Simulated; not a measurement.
# Cu4Nd4Mg2, r2SCAN: a self-consistent calculation at fixed positions

Program: an electronic-structure code (development build), plane waves with its own PAW datasets. The cell is strained, with displaced atoms. It was generated, and needn't be a real material.

## Input

Lengths are in Å, energies in eV and positions fractional. Keys for the starting density, mixing and convergence are left out.

```yaml
crystal:
  lattice:
    - [7.556997, -0.050451, -0.091234]
    - [-0.050451, 7.584169, 0.048495]
    - [-0.045018, 0.023929, 3.76707]
  atoms:
    - { symbol: Cu, position: [0.392805, 0.862723, 0.966491] }
    - { symbol: Cu, position: [0.110988, 0.384349, 0.994897] }
    - { symbol: Cu, position: [0.601373, 0.123043, 0.069596] }
    - { symbol: Cu, position: [0.884888, 0.616612, 0.045665] }
    - { symbol: Nd, position: [0.145578, 0.677222, 0.454222] }
    - { symbol: Nd, position: [0.326485, 0.185045, 0.423746] }
    - { symbol: Nd, position: [0.791921, 0.295183, 0.540624] }
    - { symbol: Nd, position: [0.713026, 0.834063, 0.549561] }
    - { symbol: Mg, position: [0.995508, 0.995542, 0.93916] }
    - { symbol: Mg, position: [0.492355, 0.490933, 0.922332] }
kpoints:
  mp_grid: { grid: [3, 3, 5], shift: [0.0, 0.5, 0.5] }
magnetization:
  spin_polarized: false
scf:
  occupations: { method: fermi_dirac, width: 0.0173 }
  lower_state_search: standard
hamiltonian:
  pseudopotentials: { kind: paw }
  xc: r2scan
basis:
  ecutwfc: 500
```

## Result

- Free energy: -59746.6527 eV per cell, -5974.6653 eV per atom (its zero depends on the PAW datasets)
- Energy extrapolated to zero smearing: -59746.6149 eV per cell
- Valence electrons: 152
- k-points at the start of the run: 23
- Spin: not polarised

Electrons near each atom are the smooth valence density's integral over a sphere (radii in Å: Cu 1.40, Nd 1.40, Mg 1.40). The spheres may overlap, only waves up to 11 Å⁻¹ are summed, and the values aren't ionic charges.

| Atom | Electrons |
|---|---|
| Cu 1 | 18.51 |
| Cu 2 | 18.63 |
| Cu 3 | 18.85 |
| Cu 4 | 18.77 |
| Nd 5 | 11.62 |
| Nd 6 | 11.64 |
| Nd 7 | 11.65 |
| Nd 8 | 11.59 |
| Mg 9 | 9.05 |
| Mg 10 | 8.96 |

Long-wave Fourier components of the smooth valence density, as its integral over the cell times exp(-iG·r), in electrons:

| h k l | d, Å | Re | Im |
|---|---|---|---|
| 0 1 0 | 7.583 | -0.06 | -0.50 |
| 1 0 0 | 7.555 | 0.93 | 2.81 |
| 1 -1 0 | 5.388 | -28.0 | -2.51 |
| 1 1 0 | 5.317 | -27.6 | 8.79 |
| 0 2 0 | 3.792 | -4.97 | 0.23 |
| 2 0 0 | 3.777 | 7.05 | 0.88 |
| 0 0 1 | 3.766 | 44.1 | -2.42 |
| 1 -2 0 | 3.407 | -15.8 | 1.24 |
| 1 0 -1 | 3.403 | -1.65 | -3.13 |
| 2 -1 0 | 3.399 | 22.9 | 0.44 |
| 0 1 1 | 3.390 | -8.47 | 1.43 |
| 1 2 0 | 3.371 | 21.8 | -1.28 |
| 2 1 0 | 3.364 | -23.6 | 3.18 |
| 0 1 -1 | 3.356 | 1.66 | 1.82 |

This state isn't known to be the ground state.
